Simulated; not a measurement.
# CaFCl2, r2SCAN: a self-consistent calculation at fixed positions

Program: an electronic-structure code (development build), plane waves with its own PAW datasets. The system is an isolated atom, molecule or cluster in a periodic box.

## Input

Lengths are in Å, energies in eV and positions fractional. Keys for the starting density, mixing and convergence are left out.

```yaml
crystal:
  lattice:
    - [11.972137, 0.0, 0.0]
    - [0.0, 11.972137, 0.0]
    - [0.0, 0.0, 11.972137]
  atoms:
    - { symbol: Ca, position: [0.5, 0.5, 0.5], spin: 0.25 }
    - { symbol: F, position: [0.672657541, 0.5, 0.570930621], spin: 0.25 }
    - { symbol: Cl, position: [0.391285707, 0.688298679, 0.589323319], spin: 0.25 }
    - { symbol: Cl, position: [0.391285707, 0.311701321, 0.589323319], spin: 0.25 }
kpoints:
  mp_grid: { grid: [1, 1, 1], shift: [0.0, 0.0, 0.0] }
magnetization:
  spin_polarized: true
scf:
  occupations: { method: fermi_dirac, width: 0.065 }
hamiltonian:
  pseudopotentials: { kind: paw }
  xc: r2scan
basis:
  ecutwfc: 500
```

## Result

- Free energy: -4801.3546 eV per cell, -1200.3386 eV per atom (its zero depends on the PAW datasets)
- Energy extrapolated to zero smearing: -4801.3060 eV per cell
- Valence electrons: 31
- k-points at the start of the run: 1
- Spin: collinear
- Total spin moment of the cell: about 1.0 μB

Electrons near each atom are the smooth valence density's integral over a sphere (radii in Å: Ca 1.40, F 0.96, Cl 1.28). The spheres may overlap, only waves up to 11 Å⁻¹ are summed, and the values aren't ionic charges. The spin moments are the program's own, from other spheres that don't overlap.

| Atom | Electrons | Spin moment, μB |
|---|---|---|
| Ca 1 | 8.29 | -0.01 |
| F 2 | 6.62 | 0.15 |
| Cl 3 | 6.04 | 0.36 |
| Cl 4 | 6.04 | 0.36 |

Long-wave Fourier components of the smooth valence density, as its integral over the cell times exp(-iG·r), in electrons:

| h k l | d, Å | Re | Im |
|---|---|---|---|
| 0 0 1 | 11.972 | -27.0 | 10.6 |
| 0 1 0 | 11.972 | -21.2 | 0.00 |
| 1 0 0 | 11.972 | -22.8 | -2.28 |
| 0 1 1 | 8.466 | 19.1 | -5.90 |
| 0 1 -1 | 8.466 | 19.1 | 5.90 |
| 1 0 1 | 8.466 | 21.8 | -5.66 |
| 1 0 -1 | 8.466 | 18.4 | 8.36 |
| 1 1 0 | 8.466 | 15.6 | -3.19 |
| 1 -1 0 | 8.466 | 15.6 | -3.19 |
| 1 1 1 | 6.912 | -13.1 | 6.58 |
| 1 1 -1 | 6.912 | -15.3 | -0.45 |
| 1 -1 1 | 6.912 | -13.1 | 6.58 |
| 1 -1 -1 | 6.912 | -15.3 | -0.45 |
| 0 0 2 | 5.986 | 17.5 | -16.3 |

This state isn't known to be the ground state.
